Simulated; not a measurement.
# Fe2Cl2O2, PBE: a self-consistent calculation at fixed positions

Program: an electronic-structure code (development build), plane waves with its own PAW datasets. The cell is a crystal's, with a point defect. It was generated, and needn't be a real material. It carries a charge of -1 e.

## Input

Lengths are in Å, energies in eV and positions fractional. Keys for the starting density, mixing and convergence are left out.

```yaml
crystal:
  lattice:
    - [3.775479, -0.014495, -0.000854]
    - [-0.030729, 7.981501, -0.007443]
    - [-0.000752, -0.003089, 3.336588]
  atoms:
    - { symbol: Fe, position: [0.977215, 0.090933, 0.493592] }
    - { symbol: Cl, position: [0.488618, 0.901578, 0.996247] }
    - { symbol: O, position: [0.992137, 0.918534, 0.005422] }
    - { symbol: O, position: [0.534019, 0.065521, 0.477288] }
    - { symbol: Cl, position: [0.013029, 0.309092, 0.022817] }
    - { symbol: Fe, position: [0.503394, 0.693896, 0.504514] }
  symmetry: { detect: false, time_reversal: true }
kpoints:
  mp_grid: { grid: [5, 3, 5], shift: [0.5, 0.0, 0.0] }
magnetization:
  spin_polarized: true
scf:
  occupations: { method: fermi_dirac }
  lower_state_search: "off"
hamiltonian:
  pseudopotentials: { kind: paw }
  xc: pbe
total_charge: -1
basis:
  ecutwfc: 420
```

## Result

- Free energy: -12239.9657 eV per cell, -2039.9943 eV per atom (its zero depends on the PAW datasets)
- Energy extrapolated to zero smearing: -12239.8712 eV per cell
- Valence electrons: 59
- k-points at the start of the run: 38
- Spin: collinear
- Total spin moment of the cell: about -0.3 μB

Electrons near each atom are the smooth valence density's integral over a sphere (radii in Å: Fe 1.40, Cl 1.28, O 0.95). The spheres may overlap, only waves up to 11 Å⁻¹ are summed, and the values aren't ionic charges. The spin moments are the program's own, from other spheres that don't overlap.

| Atom | Electrons | Spin moment, μB |
|---|---|---|
| Fe 1 | 16.38 | -2.46 |
| Cl 2 | 6.72 | 0.03 |
| O 3 | 5.68 | -0.07 |
| O 4 | 5.78 | -0.25 |
| Cl 5 | 6.31 | -0.07 |
| Fe 6 | 15.20 | 2.85 |

Long-wave Fourier components of the smooth valence density, as the integral over the cell of the density times exp(-iG·r), in electrons:

| h k l | d, Å | Re | Im |
|---|---|---|---|
| 0 1 0 | 7.981 | 20.6 | 4.21 |
| 0 2 0 | 3.991 | -0.60 | -11.9 |
| 1 0 0 | 3.775 | 0.01 | 2.73 |
| 1 -1 0 | 3.423 | 8.44 | 22.3 |
| 1 1 0 | 3.403 | 10.2 | -17.4 |
| 0 0 1 | 3.337 | -16.1 | -1.45 |
| 0 1 -1 | 3.080 | -3.11 | -1.03 |
| 0 1 1 | 3.076 | -5.71 | -2.96 |
| 1 -2 0 | 2.753 | 6.53 | -1.71 |
| 1 2 0 | 2.732 | 11.4 | 4.31 |
| 0 3 0 | 2.660 | 10.9 | -11.6 |
| 0 2 -1 | 2.562 | 2.13 | 27.0 |
| 0 2 1 | 2.557 | 1.56 | 25.9 |
| 1 0 -1 | 2.501 | 7.58 | -1.98 |

This state isn't known to be the ground state.
